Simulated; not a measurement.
# Er4In4Sn4, PBE: a self-consistent calculation at fixed positions

Program: an electronic-structure code (development build), plane waves with its own PAW datasets. The cell is a known structure type with other elements put in, then strained and with its atoms displaced. It was generated, and needn't be a real material.

## Input

Lengths are in Å, energies in eV and positions fractional. Keys for the starting density, mixing and convergence are left out.

```yaml
crystal:
  lattice:
    - [4.589032, 0.022585, 0.032304]
    - [-2.274957, 3.952347, 0.004837]
    - [0.129001, 0.096781, 17.947117]
  atoms:
    - { symbol: Er, position: [0.918643, 0.953651, 0.005958] }
    - { symbol: Er, position: [0.956606, 0.025269, 0.50307] }
    - { symbol: Er, position: [0.972953, 0.957261, 0.262328] }
    - { symbol: Er, position: [0.033707, 0.045726, 0.759563] }
    - { symbol: In, position: [0.621171, 0.332518, 0.153508] }
    - { symbol: In, position: [0.358335, 0.687238, 0.641119] }
    - { symbol: In, position: [0.697314, 0.337812, 0.345695] }
    - { symbol: In, position: [0.310554, 0.692553, 0.827062] }
    - { symbol: Sn, position: [0.359245, 0.657845, 0.128419] }
    - { symbol: Sn, position: [0.673053, 0.352662, 0.621691] }
    - { symbol: Sn, position: [0.316194, 0.691246, 0.38148] }
    - { symbol: Sn, position: [0.645416, 0.309802, 0.881565] }
kpoints:
  mp_grid: { grid: [5, 5, 1], shift: [0.5, 0.0, 0.0] }
magnetization:
  spin_polarized: false
scf:
  occupations: { method: fermi_dirac, width: 0.0359 }
  lower_state_search: "off"
hamiltonian:
  pseudopotentials: { kind: paw }
  xc: pbe
basis:
  ecutwfc: 420
```

## Result

- Free energy: -94833.4072 eV per cell, -7902.7839 eV per atom (its zero depends on the PAW datasets)
- Energy extrapolated to zero smearing: -94833.0888 eV per cell
- Valence electrons: 196
- k-points at the start of the run: 13
- Spin: not polarised

Electrons near each atom are the smooth valence density's integral over a sphere (radii in Å: Er 1.40, In 1.40, Sn 1.40). The spheres may overlap, only waves up to 11 Å⁻¹ are summed, and the values aren't ionic charges.

| Atom | Electrons |
|---|---|
| Er 1 | 19.90 |
| Er 2 | 19.92 |
| Er 3 | 20.07 |
| Er 4 | 20.10 |
| In 5 | 11.75 |
| In 6 | 11.68 |
| In 7 | 11.75 |
| In 8 | 11.74 |
| Sn 9 | 12.53 |
| Sn 10 | 12.47 |
| Sn 11 | 12.46 |
| Sn 12 | 12.38 |

Long-wave Fourier components of the smooth valence density, as its integral over the cell times exp(-iG·r), in electrons:

| h k l | d, Å | Re | Im |
|---|---|---|---|
| 0 0 1 | 17.945 | -2.86 | -0.61 |
| 0 0 2 | 8.973 | -15.5 | 1.39 |
| 0 0 3 | 5.982 | -1.35 | -1.62 |
| 0 0 4 | 4.486 | -0.32 | -15.8 |
| 1 0 0 | 3.988 | 23.9 | 11.4 |
| 0 1 0 | 3.963 | 30.1 | 3.59 |
| 1 -1 0 | 3.954 | 26.4 | 7.59 |
| 1 0 1 | 3.908 | 4.56 | 3.35 |
| 0 1 1 | 3.879 | 6.86 | 4.68 |
| 1 0 -1 | 3.879 | -13.3 | 3.26 |
| 1 -1 1 | 3.868 | 0.65 | -7.33 |
| 0 1 -1 | 3.861 | -5.73 | 1.68 |
| 1 -1 -1 | 3.856 | 9.14 | -2.34 |
| 1 0 2 | 3.668 | 4.58 | 24.2 |

This state isn't known to be the ground state.
